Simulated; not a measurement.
# Mg8Er4, PBE: a self-consistent calculation at fixed positions

Program: an electronic-structure code (development build), plane waves with its own PAW datasets. The cell is disordered. It was generated, and needn't be a real material.

## Input

Lengths are in Å, energies in eV and positions fractional. Keys for the starting density, mixing and convergence are left out.

```yaml
crystal:
  lattice:
    - [7.677249, 0.385789, 0.039057]
    - [-0.140442, 6.725294, 0.413401]
    - [-0.13904, 0.302338, 6.682542]
  atoms:
    - { symbol: Mg, position: [0.994122, 0.862252, 0.437326] }
    - { symbol: Mg, position: [0.423812, 0.797718, 0.971256] }
    - { symbol: Mg, position: [0.937891, 0.443224, 0.469752] }
    - { symbol: Mg, position: [0.662066, 0.565726, 0.705119] }
    - { symbol: Mg, position: [0.475209, 0.349519, 0.009978] }
    - { symbol: Mg, position: [0.250091, 0.121454, 0.264464] }
    - { symbol: Mg, position: [0.375618, 0.805042, 0.54537] }
    - { symbol: Mg, position: [0.255558, 0.543088, 0.275341] }
    - { symbol: Er, position: [0.188534, 0.152686, 0.749261] }
    - { symbol: Er, position: [0.688534, 0.067056, 0.661361] }
    - { symbol: Er, position: [0.865908, 0.206433, 0.099686] }
    - { symbol: Er, position: [0.004145, 0.699304, 0.911433] }
kpoints:
  mp_grid: { grid: [3, 3, 3], shift: [0.0, 0.5, 0.0] }
magnetization:
  spin_polarized: false
scf:
  occupations: { method: fermi_dirac }
  lower_state_search: "off"
hamiltonian:
  pseudopotentials: { kind: paw }
  xc: pbe
basis:
  ecutwfc: 420
```

## Result

- Free energy: -63732.0921 eV per cell, -5311.0077 eV per atom (its zero depends on the PAW datasets)
- Energy extrapolated to zero smearing: -63730.8842 eV per cell
- Valence electrons: 168
- k-points at the start of the run: 14
- Spin: not polarised

Electrons near each atom are the smooth valence density's integral over a sphere (radii in Å: Mg 1.40, Er 1.40). The spheres may overlap, only waves up to 11 Å⁻¹ are summed, and the values aren't ionic charges.

| Atom | Electrons |
|---|---|
| Mg 1 | 8.98 |
| Mg 2 | 8.91 |
| Mg 3 | 8.96 |
| Mg 4 | 8.97 |
| Mg 5 | 8.96 |
| Mg 6 | 8.97 |
| Mg 7 | 9.01 |
| Mg 8 | 8.98 |
| Er 9 | 19.98 |
| Er 10 | 19.95 |
| Er 11 | 19.99 |
| Er 12 | 19.95 |

Long-wave Fourier components of the smooth valence density, as its integral over the cell times exp(-iG·r), in electrons:

| h k l | d, Å | Re | Im |
|---|---|---|---|
| 1 0 0 | 7.683 | 22.5 | -4.49 |
| 0 1 0 | 6.698 | 15.9 | -11.1 |
| 0 0 1 | 6.652 | 9.43 | 24.6 |
| 1 1 0 | 5.128 | 7.83 | -1.75 |
| 1 0 -1 | 5.071 | 14.8 | 6.71 |
| 0 1 1 | 4.995 | -16.7 | 8.42 |
| 1 0 1 | 4.988 | -5.33 | -8.75 |
| 1 -1 0 | 4.972 | -10.9 | 1.12 |
| 0 1 -1 | 4.485 | -1.98 | -19.6 |
| 1 1 1 | 4.208 | 12.4 | -9.72 |
| 1 -1 -1 | 4.167 | -10.5 | -12.5 |
| 1 1 -1 | 3.929 | 9.05 | 21.8 |
| 2 0 0 | 3.841 | -2.82 | 8.69 |
| 1 -1 1 | 3.820 | 13.9 | 1.74 |

This state isn't known to be the ground state.
